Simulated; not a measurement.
# Mn4Ge4, PBE with spin-orbit coupling: a self-consistent calculation at fixed positions

Program: an electronic-structure code (development build), plane waves with its own PAW datasets. The cell is a known structure type with other elements put in, at an estimated volume. It was generated, and needn't be a real material.

## Input

Lengths are in Å, energies in eV and positions fractional. Keys for the starting density, mixing and convergence are left out.

```yaml
crystal:
  lattice:
    - [6.627912, 0.0, 0.0]
    - [0.0, 3.551564, 0.0]
    - [0.0, 0.0, 4.890335]
  atoms:
    - { symbol: Mn, position: [0.17709, 0.25, 0.11988] }
    - { symbol: Mn, position: [0.32291, 0.75, 0.61988] }
    - { symbol: Mn, position: [0.67709, 0.25, 0.38012] }
    - { symbol: Mn, position: [0.82291, 0.75, 0.88012] }
    - { symbol: Ge, position: [0.0363, 0.25, 0.6141] }
    - { symbol: Ge, position: [0.4637, 0.75, 0.1141] }
    - { symbol: Ge, position: [0.5363, 0.25, 0.8859] }
    - { symbol: Ge, position: [0.9637, 0.75, 0.3859] }
kpoints:
  mp_grid: { grid: [3, 5, 4], shift: [0.5, 0.5, 0.5] }
magnetization:
  noncollinear: true
  spin_orbit: true
scf:
  occupations: { method: fermi_dirac }
hamiltonian:
  pseudopotentials: { kind: paw_fr }
  xc: pbe
basis:
  ecutwfc: 420
```

## Result

- Free energy: -32769.5628 eV per cell, -4096.1953 eV per atom (its zero depends on the PAW datasets)
- Energy extrapolated to zero smearing: -32769.2624 eV per cell
- Valence electrons: 116
- k-points at the start of the run: 12
- Spin: spinor wavefunctions, with every site's spin moment under 0.01 μB

Electrons near each atom are the smooth valence density's integral over a sphere (radii in Å: Mn 1.40, Ge 1.40). The spheres may overlap, only waves up to 11 Å⁻¹ are summed, and the values aren't ionic charges.

| Atom | Electrons |
|---|---|
| Mn 1 | 14.51 |
| Mn 2 | 14.51 |
| Mn 3 | 14.51 |
| Mn 4 | 14.51 |
| Ge 5 | 13.76 |
| Ge 6 | 13.76 |
| Ge 7 | 13.76 |
| Ge 8 | 13.76 |

Long-wave Fourier components of the smooth valence density, as the integral over the cell of the density times exp(-iG·r), in electrons:

| h k l | d, Å | Re | Im |
|---|---|---|---|
| 1 0 1 | 3.935 | -16.9 | 0.00 |
| 1 0 -1 | 3.935 | -16.9 | 0.00 |
| 2 0 0 | 3.314 | 9.74 | 0.00 |
| 0 1 1 | 2.874 | -2.97 | 0.00 |
| 0 1 -1 | 2.874 | 2.97 | 0.00 |
| 2 0 1 | 2.743 | -10.7 | 0.00 |
| 2 0 -1 | 2.743 | 10.7 | 0.00 |
| 1 1 1 | 2.636 | -18.9 | 0.00 |
| 1 1 -1 | 2.636 | -18.9 | 0.00 |
| 1 -1 1 | 2.636 | 18.9 | 0.00 |
| 1 -1 -1 | 2.636 | 18.9 | 0.00 |
| 0 0 2 | 2.445 | 6.99 | 0.00 |
| 2 1 0 | 2.423 | -43.2 | 0.00 |
| 2 -1 0 | 2.423 | 43.2 | 0.00 |

A later search on this cell and these settings reached a state 307 meV per atom lower, so the state above isn't the ground state.
